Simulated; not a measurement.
# Ag2InLa, a composed functional: a self-consistent calculation at fixed positions

Program: an electronic-structure code (development build), plane waves with its own PAW datasets. The cell is strained, with displaced atoms. It was generated, and needn't be a real material.

## Input

Lengths are in Å, energies in eV and positions fractional. Keys for the starting density, mixing and convergence are left out.

```yaml
crystal:
  lattice:
    - [-0.04033, 3.624935, 3.61323]
    - [3.692325, -0.031594, 3.604494]
    - [3.662805, 3.586679, -0.002074]
  atoms:
    - { symbol: Ag, position: [0.247519, 0.269243, 0.239102] }
    - { symbol: Ag, position: [0.771789, 0.757518, 0.738978] }
    - { symbol: In, position: [0.983615, 0.001063, 0.024325] }
    - { symbol: La, position: [0.497864, 0.484435, 0.500528] }
kpoints:
  mp_grid: { grid: [4, 4, 4], shift: [0.5, 0.0, 0.0] }
magnetization:
  spin_polarized: false
scf:
  occupations: { method: fermi_dirac }
  lower_state_search: "off"
hamiltonian:
  pseudopotentials: { kind: paw }
  xc:
    exchange: { pbe: { weight: 1.0, kappa: 1.044, mu: 0.1322 } }
    correlation: pbe
basis:
  ecutwfc: 420
```

## Result

- Free energy: -26732.1512 eV per cell, -6683.0378 eV per atom (its zero depends on the PAW datasets)
- Energy extrapolated to zero smearing: -26732.1160 eV per cell
- Valence electrons: 62
- k-points at the start of the run: 32
- Spin: not polarised

Electrons near each atom are the smooth valence density's integral over a sphere (radii in Å: Ag 1.40, In 1.40, La 1.40). The spheres may overlap, only waves up to 11 Å⁻¹ are summed, and the values aren't ionic charges.

| Atom | Electrons |
|---|---|
| Ag 1 | 18.04 |
| Ag 2 | 18.04 |
| In 3 | 11.38 |
| La 4 | 8.20 |

Long-wave Fourier components of the smooth valence density, as the integral over the cell of the density times exp(-iG·r), in electrons:

| h k l | d, Å | Re | Im |
|---|---|---|---|
| 1 0 0 | 4.239 | 5.62 | 0.76 |
| 0 1 0 | 4.226 | 2.26 | -0.59 |
| 0 0 1 | 4.181 | 3.25 | -1.44 |
| 1 1 1 | 4.178 | 2.21 | -1.12 |
| 0 1 1 | 3.697 | -14.6 | -0.46 |
| 1 0 1 | 3.621 | -14.4 | -0.61 |
| 1 1 0 | 3.610 | -14.2 | 5.52 |
| 1 -1 0 | 2.612 | 31.8 | 0.99 |
| 1 0 -1 | 2.587 | 31.3 | -1.19 |
| 1 2 1 | 2.579 | 31.3 | -3.37 |
| 1 1 2 | 2.563 | 31.2 | -1.19 |
| 2 1 1 | 2.559 | 31.0 | -2.35 |
| 0 1 -1 | 2.554 | 30.9 | -2.15 |
| 1 -1 -1 | 2.234 | 1.06 | 1.70 |

This state isn't known to be the ground state.
